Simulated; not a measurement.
# Mo2Rh6, PBEsol with spin-orbit coupling: a self-consistent calculation at fixed positions

Program: an electronic-structure code (development build), plane waves with its own PAW datasets. The cell is a known structure type with other elements put in, at an estimated volume. It was generated, and needn't be a real material.

## Input

Lengths are in Å, energies in eV and positions fractional. Keys for the starting density, mixing and convergence are left out.

```yaml
crystal:
  lattice:
    - [5.367529, 0.0, 0.0]
    - [-2.683765, 4.64842, 0.0]
    - [0.0, 0.0, 4.281818]
  atoms:
    - { symbol: Mo, position: [0.3333, 0.6667, 0.25] }
    - { symbol: Mo, position: [0.6666, 0.3333, 0.75] }
    - { symbol: Rh, position: [0.833, 0.666, 0.25] }
    - { symbol: Rh, position: [0.167, 0.833, 0.75] }
    - { symbol: Rh, position: [0.334, 0.167, 0.25] }
    - { symbol: Rh, position: [0.167, 0.334, 0.75] }
    - { symbol: Rh, position: [0.833, 0.167, 0.25] }
    - { symbol: Rh, position: [0.666, 0.833, 0.75] }
kpoints:
  mp_grid: { grid: [4, 4, 4], shift: [0.0, 0.0, 0.5] }
magnetization:
  noncollinear: true
  spin_orbit: true
scf:
  occupations: { method: cold, width: 0.0968 }
hamiltonian:
  pseudopotentials: { kind: paw_fr }
  xc: pbesol
basis:
  ecutwfc: 420
```

## Result

- Free energy: -47842.5027 eV per cell, -5980.3128 eV per atom (its zero depends on the PAW datasets)
- Energy extrapolated to zero smearing: -47842.5080 eV per cell
- Valence electrons: 130
- k-points at the start of the run: 14
- Spin: spinor wavefunctions, with every site's spin moment under 0.01 μB

Electrons near each atom are the smooth valence density's integral over a sphere (radii in Å: Mo 1.40, Rh 1.40). The spheres may overlap, only waves up to 11 Å⁻¹ are summed, and the values aren't ionic charges.

| Atom | Electrons |
|---|---|
| Mo 1 | 12.94 |
| Mo 2 | 12.94 |
| Rh 3 | 16.68 |
| Rh 4 | 16.68 |
| Rh 5 | 16.68 |
| Rh 6 | 16.68 |
| Rh 7 | 16.68 |
| Rh 8 | 16.68 |

Long-wave Fourier components of the smooth valence density, as its integral over the cell times exp(-iG·r), in electrons:

| h k l | d, Å | Re | Im |
|---|---|---|---|
| 0 1 0 | 4.648 | 2.95 | 0.00 |
| 1 -1 0 | 4.648 | 2.94 | 0.00 |
| 1 0 0 | 4.648 | 2.94 | 0.00 |
| 0 1 1 | 3.149 | -5.39 | 0.00 |
| 0 1 -1 | 3.149 | 5.39 | 0.00 |
| 1 -1 1 | 3.149 | -5.39 | 0.00 |
| 1 -1 -1 | 3.149 | 5.39 | 0.00 |
| 1 0 1 | 3.149 | 5.39 | 0.00 |
| 1 0 -1 | 3.149 | -5.39 | 0.00 |
| 1 1 0 | 2.684 | -5.72 | 0.00 |
| 1 -2 0 | 2.684 | -5.72 | 0.00 |
| 2 -1 0 | 2.684 | -5.72 | 0.01 |
| 0 2 0 | 2.324 | -30.0 | 0.00 |
| 2 -2 0 | 2.324 | -30.0 | 0.00 |

This state isn't known to be the ground state.
